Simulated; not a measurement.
# SmBi2O4I, a composed functional: a self-consistent calculation at fixed positions

Program: an electronic-structure code (development build), plane waves with its own PAW datasets. The cell is a known structure type with other elements put in, at an estimated volume. It was generated, and needn't be a real material.

## Input

Lengths are in Å, energies in eV and positions fractional. Keys for the starting density, mixing and convergence are left out.

```yaml
crystal:
  lattice:
    - [3.97750113, 0.0, 0.0]
    - [0.0, 3.97750113, 0.0]
    - [0.0, 0.0, 9.59928699]
  atoms:
    - { symbol: Sm, position: [0.0, 0.0, 0.0] }
    - { symbol: Bi, position: [0.5, 0.5, 0.7344] }
    - { symbol: Bi, position: [0.5, 0.5, 0.2656] }
    - { symbol: O, position: [0.5, 0.0, 0.847] }
    - { symbol: O, position: [0.0, 0.5, 0.847] }
    - { symbol: O, position: [0.5, 0.0, 0.153] }
    - { symbol: O, position: [0.0, 0.5, 0.153] }
    - { symbol: I, position: [0.0, 0.0, 0.5] }
kpoints:
  mp_grid: { grid: [5, 5, 2], shift: [0.0, 0.0, 0.0] }
magnetization:
  spin_polarized: false
scf:
  occupations: { method: fermi_dirac }
  lower_state_search: "off"
hamiltonian:
  pseudopotentials: { kind: paw }
  xc:
    exchange: { pbe: { weight: 1.0, kappa: 0.733, mu: 0.2296 } }
    correlation: { pbe: { weight: 1.0, beta: 0.0508 } }
basis:
  ecutwfc: 420
```

## Result

- Free energy: -42912.1008 eV per cell, -5364.0126 eV per atom (its zero depends on the PAW datasets)
- Energy extrapolated to zero smearing: -42911.7539 eV per cell
- Valence electrons: 87
- k-points at the start of the run: 12
- Spin: not polarised

Electrons near each atom are the smooth valence density's integral over a sphere (radii in Å: Sm 1.40, Bi 1.40, O 0.95, I 1.40). The spheres may overlap, only waves up to 11 Å⁻¹ are summed, and the values aren't ionic charges.

| Atom | Electrons |
|---|---|
| Sm 1 | 13.63 |
| Bi 2 | 12.69 |
| Bi 3 | 12.69 |
| O 4 | 5.65 |
| O 5 | 5.65 |
| O 6 | 5.65 |
| O 7 | 5.65 |
| I 8 | 15.14 |

Long-wave Fourier components of the smooth valence density, as its integral over the cell times exp(-iG·r), in electrons:

| h k l | d, Å | Re | Im |
|---|---|---|---|
| 0 0 1 | 9.599 | 9.48 | 0.00 |
| 0 0 2 | 4.800 | -3.72 | 0.00 |
| 0 1 0 | 3.978 | 3.46 | 0.00 |
| 1 0 0 | 3.978 | 3.46 | 0.00 |
| 0 1 1 | 3.675 | 0.42 | 0.00 |
| 0 1 -1 | 3.675 | 0.42 | 0.00 |
| 1 0 1 | 3.675 | 0.42 | 0.00 |
| 1 0 -1 | 3.675 | 0.42 | 0.00 |
| 0 0 3 | 3.200 | -14.8 | 0.00 |
| 0 1 2 | 3.063 | 34.8 | 0.00 |
| 0 1 -2 | 3.063 | 34.8 | 0.00 |
| 1 0 2 | 3.063 | 34.8 | 0.00 |
| 1 0 -2 | 3.063 | 34.8 | 0.00 |
| 1 1 0 | 2.812 | 14.9 | 0.00 |

This state isn't known to be the ground state.
